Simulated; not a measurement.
# Ni2S2Tl, PBEsol +U: a self-consistent calculation at fixed positions

Program: an electronic-structure code (development build), plane waves with its own PAW datasets. The cell is strained, with displaced atoms. It was generated, and needn't be a real material.

## Input

Lengths are in Å, energies in eV and positions fractional. Keys for the starting density, mixing and convergence are left out.

```yaml
crystal:
  lattice:
    - [-0.035697, 3.684911, -0.016518]
    - [3.812972, -0.035697, -0.016815]
    - [1.916951, 1.852421, -6.752965]
  atoms:
    - { symbol: Ni, position: [0.729288, 0.150767, 0.500321] }
    - { symbol: Ni, position: [0.287961, 0.770409, 0.50361] }
    - { symbol: S, position: [0.346747, 0.381526, 0.271554] }
    - { symbol: S, position: [0.703876, 0.69214, 0.742872] }
    - { symbol: Tl, position: [0.023827, 0.014539, 0.989839] }
kpoints:
  mp_grid: { grid: [5, 5, 3], shift: [0.5, 0.5, 0.5] }
magnetization:
  spin_polarized: true
scf:
  occupations: { method: fermi_dirac }
hamiltonian:
  pseudopotentials: { kind: paw }
  xc: pbesol
  hubbard:
    projectors: atomic
    sites: [{ species: Ni, l: d, u_eff: 1.14 }]
    double_counting: amf
basis:
  ecutwfc: 420
```

## Result

- Free energy: -24675.6437 eV per cell, -4935.1287 eV per atom (its zero depends on the PAW datasets)
- Energy extrapolated to zero smearing: -24675.5605 eV per cell
- Valence electrons: 61
- k-points at the start of the run: 38
- Spin: collinear
- Total spin moment of the cell: about 2.1 μB

Electrons near each atom are the smooth valence density's integral over a sphere (radii in Å: Ni 1.38, S 1.32, Tl 1.40). The spheres may overlap, only waves up to 11 Å⁻¹ are summed, and the values aren't ionic charges. The spin moments are the program's own, from other spheres that don't overlap.

| Atom | Electrons | Spin moment, μB |
|---|---|---|
| Ni 1 | 17.87 | 0.74 |
| Ni 2 | 17.66 | 0.88 |
| S 3 | 5.25 | 0.14 |
| S 4 | 5.38 | 0.11 |
| Tl 5 | 11.18 | 0.02 |

Long-wave Fourier components of the smooth valence density, as its integral over the cell times exp(-iG·r), in electrons:

| h k l | d, Å | Re | Im |
|---|---|---|---|
| 0 0 1 | 6.736 | -23.5 | 1.17 |
| 0 1 1 | 3.677 | -7.67 | -1.38 |
| 0 1 0 | 3.660 | 15.0 | 2.78 |
| 1 0 1 | 3.562 | 8.12 | 0.06 |
| 1 0 0 | 3.546 | -0.19 | -0.45 |
| 0 0 2 | 3.368 | 30.1 | 0.81 |
| 0 1 2 | 2.919 | 20.0 | 1.44 |
| 0 1 -1 | 2.894 | 1.40 | -4.28 |
| 1 0 2 | 2.861 | 3.83 | -0.41 |
| 1 0 -1 | 2.836 | 15.2 | -2.06 |
| 1 -1 0 | 2.675 | -13.8 | 7.41 |
| 1 1 1 | 2.624 | -11.8 | -6.41 |
| 1 -1 1 | 2.486 | 28.5 | -7.41 |
| 1 -1 -1 | 2.486 | 27.6 | -7.61 |

This state isn't known to be the ground state.
